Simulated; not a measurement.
# Te4Na4Eu4, r2SCAN: a self-consistent calculation at fixed positions

Program: an electronic-structure code (development build), plane waves with its own PAW datasets. The cell is a known structure type with other elements put in, at an estimated volume. It was generated, and needn't be a real material.

## Input

Lengths are in Å, energies in eV and positions fractional. Keys for the starting density, mixing and convergence are left out.

```yaml
crystal:
  lattice:
    - [8.529399, 0.0, 0.0]
    - [0.0, 5.095599, 0.0]
    - [0.0, 0.0, 9.263324]
  atoms:
    - { symbol: Te, position: [0.2486, 0.25, 0.8934] }
    - { symbol: Te, position: [0.2514, 0.75, 0.3934] }
    - { symbol: Te, position: [0.7486, 0.25, 0.6066] }
    - { symbol: Te, position: [0.7514, 0.75, 0.1066] }
    - { symbol: Na, position: [0.0134, 0.25, 0.1947] }
    - { symbol: Na, position: [0.4866, 0.75, 0.6947] }
    - { symbol: Na, position: [0.5134, 0.25, 0.3053] }
    - { symbol: Na, position: [0.9866, 0.75, 0.8053] }
    - { symbol: Eu, position: [0.1567, 0.25, 0.5751] }
    - { symbol: Eu, position: [0.3433, 0.75, 0.0751] }
    - { symbol: Eu, position: [0.6567, 0.25, 0.9249] }
    - { symbol: Eu, position: [0.8433, 0.75, 0.4249] }
kpoints:
  mp_grid: { grid: [2, 4, 2], shift: [0.5, 0.5, 0.5] }
magnetization:
  spin_polarized: false
scf:
  occupations: { method: fermi_dirac }
  lower_state_search: standard
hamiltonian:
  pseudopotentials: { kind: paw }
  xc: r2scan
basis:
  ecutwfc: 500
```

## Result

- Free energy: -69035.2613 eV per cell, -5752.9384 eV per atom (its zero depends on the PAW datasets)
- Energy extrapolated to zero smearing: -69034.9558 eV per cell
- Valence electrons: 168
- k-points at the start of the run: 8 (the crystal's symmetry wasn't imposed)
- Spin: not polarised

Electrons near each atom are the smooth valence density's integral over a sphere (radii in Å: Te 1.40, Na 1.40, Eu 1.40). The spheres may overlap, only waves up to 11 Å⁻¹ are summed, and the values aren't ionic charges.

| Atom | Electrons |
|---|---|
| Te 1 | 14.20 |
| Te 2 | 14.20 |
| Te 3 | 14.20 |
| Te 4 | 14.20 |
| Na 5 | 8.24 |
| Na 6 | 8.24 |
| Na 7 | 8.24 |
| Na 8 | 8.24 |
| Eu 9 | 14.78 |
| Eu 10 | 14.78 |
| Eu 11 | 14.78 |
| Eu 12 | 14.78 |

Long-wave Fourier components of the smooth valence density, as its integral over the cell times exp(-iG·r), in electrons:

| h k l | d, Å | Re | Im |
|---|---|---|---|
| 1 0 1 | 6.275 | -17.3 | 0.00 |
| 1 0 -1 | 6.275 | -17.3 | 0.00 |
| 0 0 2 | 4.632 | 18.1 | 0.00 |
| 0 1 1 | 4.465 | 25.0 | 0.00 |
| 0 1 -1 | 4.465 | -25.0 | 0.00 |
| 2 0 0 | 4.265 | -37.7 | 0.00 |
| 1 0 2 | 4.070 | 11.9 | 0.00 |
| 1 0 -2 | 4.070 | -11.9 | 0.00 |
| 1 1 1 | 3.956 | -2.17 | 0.00 |
| 1 1 -1 | 3.956 | -2.17 | 0.00 |
| 1 -1 1 | 3.956 | 2.17 | 0.00 |
| 1 -1 -1 | 3.956 | 2.17 | 0.00 |
| 2 0 1 | 3.874 | 15.7 | 0.00 |
| 2 0 -1 | 3.874 | -15.7 | 0.00 |

This state isn't known to be the ground state.
